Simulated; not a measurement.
# O3Cu2Sr, r2SCAN +U: a self-consistent calculation at fixed positions

Program: an electronic-structure code (development build), plane waves with its own PAW datasets. The cell matches entry 4124613 of the Crystallography Open Database, at 1.042 times its volume per atom.

## Input

Lengths are in Å, energies in eV and positions fractional. Keys for the starting density, mixing and convergence are left out.

```yaml
crystal:
  lattice:
    - [1.99249216, 5.86039926, 0.0]
    - [1.99249216, -5.86039926, 0.0]
    - [0.0, 0.0, -3.5402936]
  atoms:
    - { symbol: O, position: [0.5, 0.5, 0.0] }
    - { symbol: Cu, position: [0.3342, 0.6658, 0.0], spin: 1.0 }
    - { symbol: Cu, position: [0.6658, 0.3342, 0.0], spin: 1.0 }
    - { symbol: O, position: [0.1699, 0.8301, 0.0] }
    - { symbol: O, position: [0.8301, 0.1699, 0.0] }
    - { symbol: Sr, position: [0.0, 0.0, 0.5] }
kpoints:
  mp_grid: { grid: [5, 5, 5], shift: [0.0, 0.0, 0.0] }
magnetization:
  spin_polarized: true
scf:
  occupations: { method: gaussian, width: 0.0118 }
hamiltonian:
  pseudopotentials: { kind: paw }
  xc: r2scan
  hubbard:
    projectors: all-electron-ortho-atomic
    sites: [{ species: Cu, l: d, u_eff: 3.6 }]
total_charge: 1
basis:
  ecutwfc: 500
```

## Result

- Free energy: -18531.2439 eV per cell, -3088.5406 eV per atom (its zero depends on the PAW datasets)
- Energy extrapolated to zero smearing: -18531.2438 eV per cell
- Valence electrons: 65
- k-points at the start of the run: 27
- Spin: collinear
- Total spin moment of the cell: about 1.0 μB

Electrons near each atom are the smooth valence density's integral over a sphere (radii in Å: O 0.95, Cu 1.40, Sr 1.40). The spheres may overlap, only waves up to 11 Å⁻¹ are summed, and the values aren't ionic charges. The spin moments are the program's own, from other spheres that don't overlap.

| Atom | Electrons | Spin moment, μB |
|---|---|---|
| O 1 | 5.62 | -0.10 |
| Cu 2 | 18.76 | 0.56 |
| Cu 3 | 18.76 | 0.56 |
| O 4 | 5.59 | -0.02 |
| O 5 | 5.59 | -0.02 |
| Sr 6 | 8.01 | 0.00 |

Long-wave Fourier components of the smooth valence density, as its integral over the cell times exp(-iG·r), in electrons:

| h k l | d, Å | Re | Im |
|---|---|---|---|
| 1 -1 0 | 5.860 | -9.61 | 0.00 |
| 0 1 0 | 3.773 | -10.1 | 0.00 |
| 1 0 0 | 3.773 | -10.1 | 0.00 |
| 0 0 1 | 3.540 | 39.8 | 0.00 |
| 1 -1 1 | 3.030 | -19.1 | 0.00 |
| 1 -1 -1 | 3.030 | -19.1 | 0.00 |
| 2 -2 0 | 2.930 | -9.45 | 0.00 |
| 1 -2 0 | 2.790 | 19.2 | 0.00 |
| 2 -1 0 | 2.790 | 19.2 | 0.00 |
| 0 1 1 | 2.582 | -17.5 | 0.00 |
| 0 1 -1 | 2.582 | -17.5 | 0.00 |
| 1 0 1 | 2.582 | -17.5 | 0.00 |
| 1 0 -1 | 2.582 | -17.5 | 0.00 |
| 2 -2 1 | 2.257 | -15.4 | 0.00 |

This state isn't known to be the ground state.
